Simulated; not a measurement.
# Ag2Sc2Ga4, LDA: a self-consistent calculation at fixed positions

Program: an electronic-structure code (development build), plane waves with its own PAW datasets. The cell is a known structure type with other elements put in, at an estimated volume. It was generated, and needn't be a real material.

## Input

Lengths are in Å, energies in eV and positions fractional. Keys for the starting density, mixing and convergence are left out.

```yaml
crystal:
  lattice:
    - [1.827544, 3.165398, 0.0]
    - [-1.827544, 3.165398, 0.0]
    - [0.0, 0.0, 13.933707]
  atoms:
    - { symbol: Ag, position: [0.3333, 0.3334, 0.25] }
    - { symbol: Ag, position: [0.6666, 0.6667, 0.75] }
    - { symbol: Sc, position: [0.0, 0.0, 0.0] }
    - { symbol: Sc, position: [0.0, 0.0, 0.5] }
    - { symbol: Ga, position: [0.3333, 0.3334, 0.0808] }
    - { symbol: Ga, position: [0.6666, 0.6667, 0.5808] }
    - { symbol: Ga, position: [0.3333, 0.3334, 0.4192] }
    - { symbol: Ga, position: [0.6667, 0.6667, 0.9192] }
kpoints:
  mp_grid: { grid: [6, 6, 2], shift: [0.0, 0.0, 0.5] }
magnetization:
  spin_polarized: false
scf:
  occupations: { method: gaussian, width: 0.2608 }
  lower_state_search: "off"
hamiltonian:
  pseudopotentials: { kind: paw }
  xc: lda
basis:
  ecutwfc: 420
```

## Result

- Free energy: -33915.1286 eV per cell, -4239.3911 eV per atom (its zero depends on the PAW datasets)
- Energy extrapolated to zero smearing: -33915.0225 eV per cell
- Valence electrons: 112
- k-points at the start of the run: 36
- Spin: not polarised

Electrons near each atom are the smooth valence density's integral over a sphere (radii in Å: Ag 1.40, Sc 1.40, Ga 1.40). The spheres may overlap, only waves up to 11 Å⁻¹ are summed, and the values aren't ionic charges.

| Atom | Electrons |
|---|---|
| Ag 1 | 18.04 |
| Ag 2 | 18.04 |
| Sc 3 | 10.32 |
| Sc 4 | 10.32 |
| Ga 5 | 12.47 |
| Ga 6 | 12.47 |
| Ga 7 | 12.47 |
| Ga 8 | 12.47 |

Long-wave Fourier components of the smooth valence density, as its integral over the cell times exp(-iG·r), in electrons:

| h k l | d, Å | Re | Im |
|---|---|---|---|
| 0 0 2 | 6.967 | 9.83 | 0.00 |
| 0 0 4 | 3.483 | 25.0 | 0.00 |
| 1 0 0 | 3.165 | -18.5 | -0.01 |
| 0 1 0 | 3.165 | -18.5 | 0.01 |
| 1 1 0 | 3.165 | -18.5 | 0.00 |
| 0 1 1 | 3.087 | -37.7 | 0.01 |
| 0 1 -1 | 3.087 | 37.7 | -0.01 |
| 1 0 1 | 3.087 | -37.7 | -0.01 |
| 1 0 -1 | 3.087 | 37.7 | 0.01 |
| 1 1 1 | 3.087 | 37.7 | 0.00 |
| 1 1 -1 | 3.087 | -37.7 | 0.01 |
| 0 1 2 | 2.882 | 15.1 | 0.00 |
| 0 1 -2 | 2.882 | 15.1 | 0.00 |
| 1 0 2 | 2.882 | 15.1 | 0.01 |

This state isn't known to be the ground state.
